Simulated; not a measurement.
# BCOF2, r2SCAN: a self-consistent calculation at fixed positions

Program: an electronic-structure code (development build), plane waves with its own PAW datasets. The system is an isolated atom, molecule or cluster in a periodic box.

## Input

Lengths are in Å, energies in eV and positions fractional. Keys for the starting density, mixing and convergence are left out.

```yaml
crystal:
  lattice:
    - [11.953127, 0.0, 0.0]
    - [0.0, 12.338023, 0.0]
    - [0.0, 0.0, 12.167254]
  atoms:
    - { symbol: B, position: [0.470056662, 0.499945141, 0.465190634] }
    - { symbol: C, position: [0.543683678, 0.564963103, 0.543380323] }
    - { symbol: O, position: [0.597775444, 0.610323224, 0.604854043] }
    - { symbol: F, position: [0.472561786, 0.389676776, 0.461858547] }
    - { symbol: F, position: [0.402224556, 0.550109601, 0.395145957] }
kpoints:
  mp_grid: { grid: [1, 1, 1], shift: [0.0, 0.0, 0.0] }
magnetization:
  spin_polarized: true
scf:
  occupations: { method: gaussian, width: 0.057 }
hamiltonian:
  pseudopotentials: { kind: paw }
  xc: r2scan
basis:
  ecutwfc: 500
```

## Result

- Free energy: -2595.3095 eV per cell, -519.0619 eV per atom (its zero depends on the PAW datasets)
- Energy extrapolated to zero smearing: -2595.3095 eV per cell
- Valence electrons: 27
- k-points at the start of the run: 1
- Spin: collinear
- Total spin moment of the cell: about 1.0 μB

Electrons near each atom are the smooth valence density's integral over a sphere (radii in Å: B 1.15, C 1.06, O 0.95, F 0.96). The spheres may overlap, only waves up to 11 Å⁻¹ are summed, and the values aren't ionic charges. The spin moments are the program's own, from other spheres that don't overlap.

| Atom | Electrons | Spin moment, μB |
|---|---|---|
| B 1 | 5.16 | 0.05 |
| C 2 | 5.07 | 0.08 |
| O 3 | 6.01 | 0.13 |
| F 4 | 6.83 | 0.03 |
| F 5 | 6.86 | 0.03 |

Long-wave Fourier components of the smooth valence density, as its integral over the cell times exp(-iG·r), in electrons:

| h k l | d, Å | Re | Im |
|---|---|---|---|
| 0 1 0 | 12.338 | -22.7 | 2.97 |
| 0 0 1 | 12.167 | -23.2 | -1.88 |
| 1 0 0 | 11.953 | -23.6 | -1.30 |
| 0 1 1 | 8.663 | 17.1 | 0.48 |
| 0 1 -1 | 8.663 | 21.9 | -3.89 |
| 1 1 0 | 8.585 | 17.8 | -0.12 |
| 1 -1 0 | 8.585 | 21.9 | 3.48 |
| 1 0 1 | 8.527 | 15.3 | 2.89 |
| 1 0 -1 | 8.527 | 25.6 | -0.59 |
| 1 1 1 | 7.015 | -8.85 | -4.49 |
| 1 1 -1 | 7.015 | -21.9 | 3.30 |
| 1 -1 1 | 7.015 | -16.7 | -2.17 |
| 1 -1 -1 | 7.015 | -21.2 | -2.26 |
| 0 2 0 | 6.169 | 12.1 | -5.34 |

This state isn't known to be the ground state.
